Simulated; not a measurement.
# Ag2Ge2Eu, a composed functional +U: a self-consistent calculation at fixed positions

Program: an electronic-structure code (development build), plane waves with its own PAW datasets. The cell is a known structure type with other elements put in, at an estimated volume. It was generated, and needn't be a real material.

## Input

Lengths are in Å, energies in eV and positions fractional. Keys for the starting density, mixing and convergence are left out.

```yaml
crystal:
  lattice:
    - [0.0, 4.38901136, 0.0]
    - [4.38901136, 0.0, 0.0]
    - [2.19450519, 2.19450519, -5.53947965]
  atoms:
    - { symbol: Ag, position: [0.75, 0.25, 0.5] }
    - { symbol: Ag, position: [0.25, 0.75, 0.5] }
    - { symbol: Ge, position: [0.389, 0.389, 0.222] }
    - { symbol: Ge, position: [0.611, 0.611, 0.778] }
    - { symbol: Eu, position: [0.0, 0.0, 0.0] }
kpoints:
  mp_grid: { grid: [5, 5, 3], shift: [0.0, 0.0, 0.0] }
magnetization:
  spin_polarized: false
scf:
  occupations: { method: tetrahedron }
hamiltonian:
  pseudopotentials: { kind: paw }
  xc:
    exchange: { pbe: { weight: 1.0, kappa: 0.856, mu: 0.1481 } }
    correlation: pbesol
  hubbard:
    projectors: all-electron-ortho-atomic
    sites: [{ species: Eu, l: f, u_eff: 3.29 }]
basis:
  ecutwfc: 420
```

## Result

- Free energy: -32307.8424 eV per cell, -6461.5685 eV per atom (its zero depends on the PAW datasets)
- Valence electrons: 83
- k-points at the start of the run: 38 (the crystal's symmetry wasn't imposed)
- Spin: not polarised

Electrons near each atom are the smooth valence density's integral over a sphere (radii in Å: Ag 1.40, Ge 1.40, Eu 1.40). The spheres may overlap, only waves up to 11 Å⁻¹ are summed, and the values aren't ionic charges.

| Atom | Electrons |
|---|---|
| Ag 1 | 18.11 |
| Ag 2 | 18.11 |
| Ge 3 | 13.02 |
| Ge 4 | 13.02 |
| Eu 5 | 14.58 |

Eigenvalues of the Hubbard occupation matrices (for one spin):

- Eu 5 4f: 0.01 0.01 0.01 0.23 1.00 1.00 1.00

Long-wave Fourier components of the smooth valence density, as its integral over the cell times exp(-iG·r), in electrons:

| h k l | d, Å | Re | Im |
|---|---|---|---|
| 0 0 1 | 5.540 | -15.2 | 0.00 |
| 0 1 0 | 4.080 | -5.24 | 0.00 |
| 1 0 0 | 4.080 | -5.24 | 0.00 |
| 0 1 1 | 4.080 | -5.24 | 0.00 |
| 1 0 1 | 4.080 | -5.24 | 0.00 |
| 1 -1 0 | 3.103 | 3.62 | 0.00 |
| 1 1 1 | 3.103 | 3.64 | 0.00 |
| 0 1 -1 | 2.826 | 18.3 | 0.00 |
| 1 0 -1 | 2.826 | 18.3 | 0.00 |
| 0 1 2 | 2.826 | 18.3 | 0.00 |
| 1 0 2 | 2.826 | 18.3 | 0.00 |
| 0 0 2 | 2.770 | 15.2 | 0.00 |
| 1 1 0 | 2.708 | 35.1 | 0.00 |
| 1 -1 1 | 2.708 | 35.1 | 0.00 |

This state isn't known to be the ground state.
